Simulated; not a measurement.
# Ca2P12Pt2Ge, PBEsol: a self-consistent calculation at fixed positions

Program: an electronic-structure code (development build), plane waves with its own PAW datasets. The cell is a crystal's, with a point defect. It was generated, and needn't be a real material.

## Input

Lengths are in Å, energies in eV and positions fractional. Keys for the starting density, mixing and convergence are left out.

```yaml
crystal:
  lattice:
    - [6.00063, 3.362808, -5.924144]
    - [-2.996836, 5.211383, 0.106715]
    - [2.771511, 1.7225, 5.705295]
  atoms:
    - { symbol: Ca, position: [0.98735, 0.490317, 0.496257] }
    - { symbol: Ca, position: [0.500794, 0.005212, 0.00037] }
    - { symbol: P, position: [0.243567, 0.87495, 0.018606] }
    - { symbol: P, position: [0.718904, 0.361732, 0.510361] }
    - { symbol: P, position: [0.047168, 0.308025, 0.852634] }
    - { symbol: P, position: [0.553211, 0.79755, 0.336325] }
    - { symbol: P, position: [0.417947, 0.31947, 0.222195] }
    - { symbol: P, position: [0.92482, 0.836637, 0.723224] }
    - { symbol: P, position: [0.265442, 0.629367, 0.48483] }
    - { symbol: P, position: [0.760037, 0.147474, 0.983344] }
    - { symbol: P, position: [0.451876, 0.209614, 0.655246] }
    - { symbol: P, position: [0.940699, 0.701948, 0.137873] }
    - { symbol: P, position: [0.078216, 0.148095, 0.282366] }
    - { symbol: P, position: [0.58455, 0.669282, 0.79805] }
    - { symbol: Pt, position: [0.001919, 0.989773, 0.000689] }
    - { symbol: Pt, position: [0.496319, 0.499116, 0.509238] }
    - { symbol: Ge, position: [0.767411, 0.949817, 0.43429] }
kpoints:
  mp_grid: { grid: [2, 3, 3], shift: [0.0, 0.0, 0.5] }
magnetization:
  spin_polarized: false
scf:
  occupations: { method: gaussian, width: 0.0545 }
  lower_state_search: "off"
hamiltonian:
  pseudopotentials: { kind: paw }
  xc: pbesol
basis:
  ecutwfc: 420
```

## Result

- Free energy: -41473.1574 eV per cell, -2439.5975 eV per atom (its zero depends on the PAW datasets)
- Energy extrapolated to zero smearing: -41473.1478 eV per cell
- Valence electrons: 130
- k-points at the start of the run: 10
- Spin: not polarised

Electrons near each atom are the smooth valence density's integral over a sphere (radii in Å: Ca 1.40, P 1.39, Pt 1.40, Ge 1.40). The spheres may overlap, only waves up to 11 Å⁻¹ are summed, and the values aren't ionic charges.

| Atom | Electrons |
|---|---|
| Ca 1 | 8.86 |
| Ca 2 | 9.07 |
| P 3 | 4.31 |
| P 4 | 4.60 |
| P 5 | 4.47 |
| P 6 | 4.93 |
| P 7 | 4.41 |
| P 8 | 5.03 |
| P 9 | 4.35 |
| P 10 | 4.25 |
| P 11 | 4.87 |
| P 12 | 4.83 |
| P 13 | 4.59 |
| P 14 | 4.40 |
| Pt 15 | 18.40 |
| Pt 16 | 18.37 |
| Ge 17 | 13.19 |

Long-wave Fourier components of the smooth valence density, as its integral over the cell times exp(-iG·r), in electrons:

| h k l | d, Å | Re | Im |
|---|---|---|---|
| 1 0 0 | 8.911 | 0.70 | 13.7 |
| 0 0 1 | 6.449 | -10.4 | -4.66 |
| 0 1 0 | 6.009 | 12.1 | 3.67 |
| 1 0 -1 | 5.772 | 19.6 | -9.90 |
| 1 -1 0 | 5.015 | 21.2 | 8.66 |
| 1 1 0 | 4.950 | 14.6 | 12.1 |
| 1 0 1 | 4.808 | 19.2 | -11.7 |
| 0 1 1 | 4.462 | 38.8 | -7.36 |
| 2 0 0 | 4.455 | 35.7 | 3.53 |
| 0 1 -1 | 4.334 | 35.1 | 4.15 |
| 1 -1 -1 | 4.238 | -8.68 | -9.54 |
| 1 1 -1 | 4.091 | -2.54 | -11.3 |
| 2 0 -1 | 4.043 | 9.17 | -8.83 |
| 1 1 1 | 3.780 | 4.65 | -7.31 |

This state isn't known to be the ground state.
